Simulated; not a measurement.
# PtZn, a composed functional: a self-consistent calculation at fixed positions

Program: an electronic-structure code (development build), plane waves with its own PAW datasets. The cell is a known structure type with other elements put in, at an estimated volume. It was generated, and needn't be a real material.

## Input

Lengths are in Å, energies in eV and positions fractional. Keys for the starting density, mixing and convergence are left out.

```yaml
crystal:
  lattice:
    - [3.062604, 0.0, 0.0]
    - [0.0, 3.062604, 0.0]
    - [0.0, 0.0, 3.062604]
  atoms:
    - { symbol: Pt, position: [0.0, 0.0, 0.0] }
    - { symbol: Zn, position: [0.5, 0.5, 0.5] }
kpoints:
  mp_grid: { grid: [4, 4, 4], shift: [0, 0, 0] }
magnetization:
  spin_polarized: false
scf:
  occupations: { method: fermi_dirac }
hamiltonian:
  pseudopotentials: { kind: paw }
  xc: { exchange: pbe, correlation: pbe, exx: { coeff: 0.129 } }
basis:
  ecutwfc: 420
```

## Result

The hybrid ran on the mesh above. Its free energy and density were then corrected to a 6×6×6 mesh, by adding the change that a PBE run showed between the two meshes.

- Free energy: -15842.7796 eV per cell, -7921.3898 eV per atom (its zero depends on the PAW datasets)
- Valence electrons: 30
- k-points at the start of the run: 10
- Spin: not polarised

Electrons near each atom are the smooth valence density's integral over a sphere (radii in Å: Pt 1.40, Zn 1.40). The spheres may overlap, only waves up to 11 Å⁻¹ are summed, and the values aren't ionic charges.

| Atom | Electrons |
|---|---|
| Pt 1 | 17.13 |
| Zn 2 | 11.49 |

Long-wave Fourier components of the smooth valence density, as the integral over the cell of the density times exp(-iG·r), in electrons:

| h k l | d, Å | Re | Im |
|---|---|---|---|
| 0 0 1 | 3.063 | 2.56 | 0.00 |
| 0 1 0 | 3.063 | 2.56 | 0.00 |
| 1 0 0 | 3.063 | 2.56 | 0.00 |
| 0 1 1 | 2.166 | 14.1 | 0.00 |
| 0 1 -1 | 2.166 | 14.1 | 0.00 |
| 1 0 1 | 2.166 | 14.1 | 0.00 |
| 1 0 -1 | 2.166 | 14.1 | 0.00 |
| 1 1 0 | 2.166 | 14.1 | 0.00 |
| 1 -1 0 | 2.166 | 14.1 | 0.00 |
| 1 1 1 | 1.768 | -0.74 | 0.00 |
| 1 1 -1 | 1.768 | -0.74 | 0.00 |
| 1 -1 1 | 1.768 | -0.74 | 0.00 |
| 1 -1 -1 | 1.768 | -0.74 | 0.00 |
| 0 0 2 | 1.531 | 8.53 | 0.00 |

This state isn't known to be the ground state.
